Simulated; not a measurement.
# Ge6Te6, r2SCAN: a self-consistent calculation at fixed positions

Program: an electronic-structure code (development build), plane waves with its own PAW datasets. The cell is a slab in vacuum. It was generated, and needn't be a real material.

## Input

Lengths are in Å, energies in eV and positions fractional. Keys for the starting density, mixing and convergence are left out.

```yaml
crystal:
  lattice:
    - [4.314798, 0.0, 0.0]
    - [0.083145, 4.226387, 0.0]
    - [0.0, 0.0, 31.22441645]
  atoms:
    - { symbol: Ge, position: [0.777887, 0.761745, 0.28229262] }
    - { symbol: Ge, position: [0.227858, 0.243489, 0.37341106] }
    - { symbol: Ge, position: [0.707163, 0.772681, 0.46780218] }
    - { symbol: Ge, position: [0.171333, 0.276645, 0.54466884] }
    - { symbol: Ge, position: [0.622184, 0.815743, 0.63388548] }
    - { symbol: Ge, position: [0.18319, 0.364385, 0.72474088] }
    - { symbol: Te, position: [0.254951, 0.257469, 0.27222286] }
    - { symbol: Te, position: [0.705736, 0.719529, 0.37791664] }
    - { symbol: Te, position: [0.21827, 0.248851, 0.46087034] }
    - { symbol: Te, position: [0.692237, 0.774998, 0.55440052] }
    - { symbol: Te, position: [0.18955, 0.366191, 0.64309431] }
    - { symbol: Te, position: [0.646799, 0.816535, 0.72777714] }
kpoints:
  mp_grid: { grid: [4, 4, 1], shift: [0.0, 0.0, 0.0] }
magnetization:
  spin_polarized: false
scf:
  occupations: { method: fermi_dirac }
  lower_state_search: "off"
hamiltonian:
  pseudopotentials: { kind: paw }
  xc: r2scan
efield:
  axis: 3
  dipole_correction: true
basis:
  ecutwfc: 500
```

## Result

- Free energy: -67784.3173 eV per cell, -5648.6931 eV per atom (its zero depends on the PAW datasets)
- Energy extrapolated to zero smearing: -67784.2745 eV per cell
- Valence electrons: 180
- k-points at the start of the run: 10
- Spin: not polarised

Electrons near each atom are the smooth valence density's integral over a sphere (radii in Å: Ge 1.40, Te 1.40). The spheres may overlap, only waves up to 11 Å⁻¹ are summed, and the values aren't ionic charges.

| Atom | Electrons |
|---|---|
| Ge 1 | 12.48 |
| Ge 2 | 12.61 |
| Ge 3 | 12.71 |
| Ge 4 | 12.69 |
| Ge 5 | 12.83 |
| Ge 6 | 12.71 |
| Te 7 | 14.02 |
| Te 8 | 14.08 |
| Te 9 | 14.18 |
| Te 10 | 14.23 |
| Te 11 | 14.22 |
| Te 12 | 14.07 |

Long-wave Fourier components of the smooth valence density, as its integral over the cell times exp(-iG·r), in electrons:

| h k l | d, Å | Re | Im |
|---|---|---|---|
| 0 0 1 | 31.224 | -107 | 4.48 |
| 0 0 2 | 15.612 | -10.4 | -2.78 |
| 0 0 3 | 10.408 | 31.6 | -2.01 |
| 0 0 4 | 7.806 | 16.5 | 3.64 |
| 0 0 5 | 6.245 | -20.8 | -1.73 |
| 0 0 6 | 5.204 | -19.1 | -1.25 |
| 0 0 7 | 4.461 | 16.4 | 4.97 |
| 1 0 0 | 4.314 | -6.02 | -4.19 |
| 1 0 1 | 4.273 | 4.19 | -4.87 |
| 1 0 -1 | 4.273 | 2.53 | 6.19 |
| 0 1 0 | 4.226 | -5.81 | 3.48 |
| 0 1 1 | 4.188 | -3.43 | -7.03 |
| 0 1 -1 | 4.188 | 7.47 | 2.12 |
| 1 0 2 | 4.158 | -0.52 | 7.11 |

This state isn't known to be the ground state.
